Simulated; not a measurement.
# Ce4Ag4Ge4, PBE: a self-consistent calculation at fixed positions

Program: an electronic-structure code (development build), plane waves with its own PAW datasets. The cell matches entry 1509188 of the Crystallography Open Database, at 0.961 times its volume per atom.

## Input

Lengths are in Å, energies in eV and positions fractional. Keys for the starting density, mixing and convergence are left out.

```yaml
crystal:
  lattice:
    - [4.484181, 0.0, 0.0]
    - [-4.484181, 7.76682411, 0.0]
    - [0.0, 0.0, 7.6089571]
  atoms:
    - { symbol: Ce, position: [0.0, 0.0, 0.25], spin: 1.0 }
    - { symbol: Ce, position: [0.0, 0.5, 0.25], spin: 1.0 }
    - { symbol: Ce, position: [0.0, 0.0, 0.75], spin: 1.0 }
    - { symbol: Ce, position: [0.0, 0.5, 0.75], spin: 1.0 }
    - { symbol: Ag, position: [0.3333, 0.33335, 0.0052], spin: 0.0 }
    - { symbol: Ag, position: [0.3333, 0.83335, 0.0052], spin: 0.0 }
    - { symbol: Ag, position: [0.6666, 0.16665, 0.5052], spin: 0.0 }
    - { symbol: Ag, position: [0.6666, 0.66665, 0.5052], spin: 0.0 }
    - { symbol: Ge, position: [0.3333, 0.33335, 0.4547], spin: 0.0 }
    - { symbol: Ge, position: [0.3333, 0.83335, 0.4547], spin: 0.0 }
    - { symbol: Ge, position: [0.6666, 0.16665, 0.9547], spin: 0.0 }
    - { symbol: Ge, position: [0.6666, 0.66665, 0.9547], spin: 0.0 }
kpoints:
  mp_grid: { grid: [5, 3, 3], shift: [0.0, 0.5, 0.0] }
magnetization:
  spin_polarized: true
scf:
  occupations: { method: fermi_dirac }
hamiltonian:
  pseudopotentials: { kind: paw }
  xc: pbe
basis:
  ecutwfc: 420
```

## Result

- Free energy: -73850.8407 eV per cell, -6154.2367 eV per atom (its zero depends on the PAW datasets)
- Energy extrapolated to zero smearing: -73850.4272 eV per cell
- Valence electrons: 180
- k-points at the start of the run: 23
- Spin: collinear
- Total spin moment of the cell: about 3.8 μB

Electrons near each atom are the smooth valence density's integral over a sphere (radii in Å: Ce 1.40, Ag 1.40, Ge 1.40). The spheres may overlap, only waves up to 11 Å⁻¹ are summed, and the values aren't ionic charges. The spin moments are the program's own, from other spheres that don't overlap.

| Atom | Electrons | Spin moment, μB |
|---|---|---|
| Ce 1 | 9.33 | 0.84 |
| Ce 2 | 9.33 | 0.84 |
| Ce 3 | 9.33 | 0.84 |
| Ce 4 | 9.33 | 0.84 |
| Ag 5 | 18.27 | 0.01 |
| Ag 6 | 18.27 | 0.01 |
| Ag 7 | 18.27 | 0.01 |
| Ag 8 | 18.27 | 0.01 |
| Ge 9 | 13.08 | -0.02 |
| Ge 10 | 13.08 | -0.02 |
| Ge 11 | 13.08 | -0.02 |
| Ge 12 | 13.08 | -0.02 |

Long-wave Fourier components of the smooth valence density, as its integral over the cell times exp(-iG·r), in electrons:

| h k l | d, Å | Re | Im |
|---|---|---|---|
| 1 0 0 | 3.883 | -25.5 | -0.02 |
| 1 -2 0 | 3.883 | -25.5 | -0.02 |
| 0 2 0 | 3.883 | -25.4 | 0.00 |
| 0 0 2 | 3.804 | 69.4 | 20.0 |
| 1 0 1 | 3.459 | -11.8 | -13.1 |
| 1 0 -1 | 3.459 | 11.9 | -13.1 |
| 1 -2 1 | 3.459 | 11.8 | 13.1 |
| 1 -2 -1 | 3.459 | -11.9 | 13.1 |
| 0 2 1 | 3.459 | 11.9 | 13.1 |
| 0 2 -1 | 3.459 | -11.9 | 13.1 |
| 1 0 2 | 2.718 | -53.7 | -8.34 |
| 1 0 -2 | 2.718 | -53.7 | 8.31 |
| 1 -2 2 | 2.718 | -53.7 | -8.34 |
| 1 -2 -2 | 2.718 | -53.7 | 8.31 |

This state isn't known to be the ground state. An open f shell has many self-consistent states, and a run often ends in a higher one.
